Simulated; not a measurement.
# Sn2P2O6H2, PBE: a self-consistent calculation at fixed positions

Program: an electronic-structure code (development build), plane waves with its own PAW datasets. The cell is strained, with displaced atoms. It was generated, and needn't be a real material.

## Input

Lengths are in Å, energies in eV and positions fractional. Keys for the starting density, mixing and convergence are left out.

```yaml
crystal:
  lattice:
    - [4.683754, 0.048699, 4.051613]
    - [3.499752, -6.068468, -0.017787]
    - [2.401535, 0.000463, -4.037208]
  atoms:
    - { symbol: Sn, position: [0.73689, 0.272709, 0.820811] }
    - { symbol: Sn, position: [0.037673, 0.729592, 0.588654] }
    - { symbol: P, position: [0.367774, 0.285058, 0.23267] }
    - { symbol: P, position: [0.64845, 0.729687, 0.046721] }
    - { symbol: O, position: [0.583052, 0.152111, 0.1766] }
    - { symbol: O, position: [0.752923, 0.849783, 0.843538] }
    - { symbol: O, position: [0.137668, 0.450442, 0.958424] }
    - { symbol: O, position: [0.584855, 0.560869, 0.918663] }
    - { symbol: O, position: [0.426746, 0.378727, 0.468902] }
    - { symbol: O, position: [0.804525, 0.599507, 0.395641] }
    - { symbol: H, position: [0.28196, 0.141955, 0.386095] }
    - { symbol: H, position: [0.415758, 0.840428, 0.008206] }
kpoints:
  mp_grid: { grid: [4, 3, 4], shift: [0.0, 0.5, 0.5] }
magnetization:
  spin_polarized: false
scf:
  occupations: { method: fermi_dirac }
  lower_state_search: "off"
hamiltonian:
  pseudopotentials: { kind: paw }
  xc: pbe
basis:
  ecutwfc: 420
```

## Result

- Free energy: -16998.0729 eV per cell, -1416.5061 eV per atom (its zero depends on the PAW datasets)
- Energy extrapolated to zero smearing: -16998.0729 eV per cell
- Valence electrons: 76
- k-points at the start of the run: 24
- Spin: not polarised

Electrons near each atom are the smooth valence density's integral over a sphere (radii in Å: Sn 1.40, P 1.39, O 0.95, H 0.66). The spheres may overlap, only waves up to 11 Å⁻¹ are summed, and the values aren't ionic charges.

| Atom | Electrons |
|---|---|
| Sn 1 | 12.27 |
| Sn 2 | 12.16 |
| P 3 | 9.55 |
| P 4 | 8.53 |
| O 5 | 6.02 |
| O 6 | 5.91 |
| O 7 | 5.91 |
| O 8 | 5.87 |
| O 9 | 5.99 |
| O 10 | 5.84 |
| H 11 | 0.79 |
| H 12 | 0.85 |

Long-wave Fourier components of the smooth valence density, as its integral over the cell times exp(-iG·r), in electrons:

| h k l | d, Å | Re | Im |
|---|---|---|---|
| 0 1 0 | 6.093 | -16.0 | -0.17 |
| 1 0 0 | 5.487 | -4.12 | 17.3 |
| 1 1 0 | 5.417 | -1.59 | 19.1 |
| 0 0 1 | 4.328 | 4.44 | 9.92 |
| 0 1 1 | 4.319 | -4.05 | -9.94 |
| 1 0 -1 | 4.042 | -0.80 | -0.15 |
| 1 1 1 | 3.407 | -1.07 | 1.39 |
| 1 -1 0 | 3.406 | -0.09 | -11.9 |
| 1 -1 -1 | 3.381 | -0.07 | 21.9 |
| 1 1 -1 | 3.356 | 0.54 | -18.9 |
| 1 2 0 | 3.355 | 1.81 | -8.49 |
| 0 1 -1 | 3.056 | 5.38 | -4.71 |
| 2 1 0 | 3.048 | 1.35 | 9.22 |
| 0 2 1 | 3.047 | -3.90 | -4.75 |

This state isn't known to be the ground state.
